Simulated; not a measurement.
# InB4W4, a composed functional: a self-consistent calculation at fixed positions

Program: an electronic-structure code (development build), plane waves with its own PAW datasets. The cell is a crystal's, with a point defect. It was generated, and needn't be a real material.

## Input

Lengths are in Å, energies in eV and positions fractional. Keys for the starting density, mixing and convergence are left out.

```yaml
crystal:
  lattice:
    - [6.123693, -0.004853, -0.005878]
    - [-0.004853, 6.114178, -0.002985]
    - [-0.00321, -0.00163, 3.344728]
  atoms:
    - { symbol: In, position: [0.009263, 0.012479, 0.010649] }
    - { symbol: B, position: [0.382439, 0.891755, 0.998614] }
    - { symbol: B, position: [0.113309, 0.387227, 0.001665] }
    - { symbol: B, position: [0.609908, 0.11447, 0.007942] }
    - { symbol: B, position: [0.893679, 0.603278, 0.004653] }
    - { symbol: W, position: [0.172288, 0.672052, 0.499329] }
    - { symbol: W, position: [0.326139, 0.182325, 0.488825] }
    - { symbol: W, position: [0.818861, 0.319571, 0.492802] }
    - { symbol: W, position: [0.678082, 0.822104, 0.49817] }
kpoints:
  mp_grid: { grid: [3, 3, 5], shift: [0.0, 0.5, 0.0] }
magnetization:
  spin_polarized: false
scf:
  occupations: { method: fermi_dirac, width: 0.0254 }
  lower_state_search: "off"
hamiltonian:
  pseudopotentials: { kind: paw }
  xc:
    exchange: { pbe: { weight: 1.0, kappa: 0.95, mu: 0.2318 } }
    correlation: pbe
basis:
  ecutwfc: 420
```

## Result

- Free energy: -47860.2002 eV per cell, -5317.8000 eV per atom (its zero depends on the PAW datasets)
- Energy extrapolated to zero smearing: -47860.1920 eV per cell
- Valence electrons: 81
- k-points at the start of the run: 23
- Spin: not polarised

Electrons near each atom are the smooth valence density's integral over a sphere (radii in Å: In 1.40, B 1.15, W 1.40). The spheres may overlap, only waves up to 11 Å⁻¹ are summed, and the values aren't ionic charges.

| Atom | Electrons |
|---|---|
| In 1 | 12.04 |
| B 2 | 2.85 |
| B 3 | 2.93 |
| B 4 | 2.88 |
| B 5 | 2.89 |
| W 6 | 12.33 |
| W 7 | 12.37 |
| W 8 | 12.36 |
| W 9 | 12.25 |

Long-wave Fourier components of the smooth valence density, as its integral over the cell times exp(-iG·r), in electrons:

| h k l | d, Å | Re | Im |
|---|---|---|---|
| 1 0 0 | 6.124 | 11.0 | -0.39 |
| 0 1 0 | 6.114 | 10.4 | -1.49 |
| 1 -1 0 | 4.330 | -2.80 | 0.03 |
| 1 1 0 | 4.323 | -3.01 | -0.14 |
| 0 0 1 | 3.345 | -18.0 | -1.79 |
| 2 0 0 | 3.062 | -9.27 | -1.15 |
| 0 2 0 | 3.057 | -9.66 | -1.41 |
| 1 0 -1 | 2.938 | 7.40 | -0.41 |
| 0 1 -1 | 2.936 | 8.23 | 0.16 |
| 0 1 1 | 2.933 | 6.75 | -1.02 |
| 1 0 1 | 2.933 | 7.25 | -1.17 |
| 2 -1 0 | 2.740 | -8.84 | -0.25 |
| 1 -2 0 | 2.737 | 22.4 | 0.69 |
| 2 1 0 | 2.736 | 22.5 | -0.51 |

This state isn't known to be the ground state.
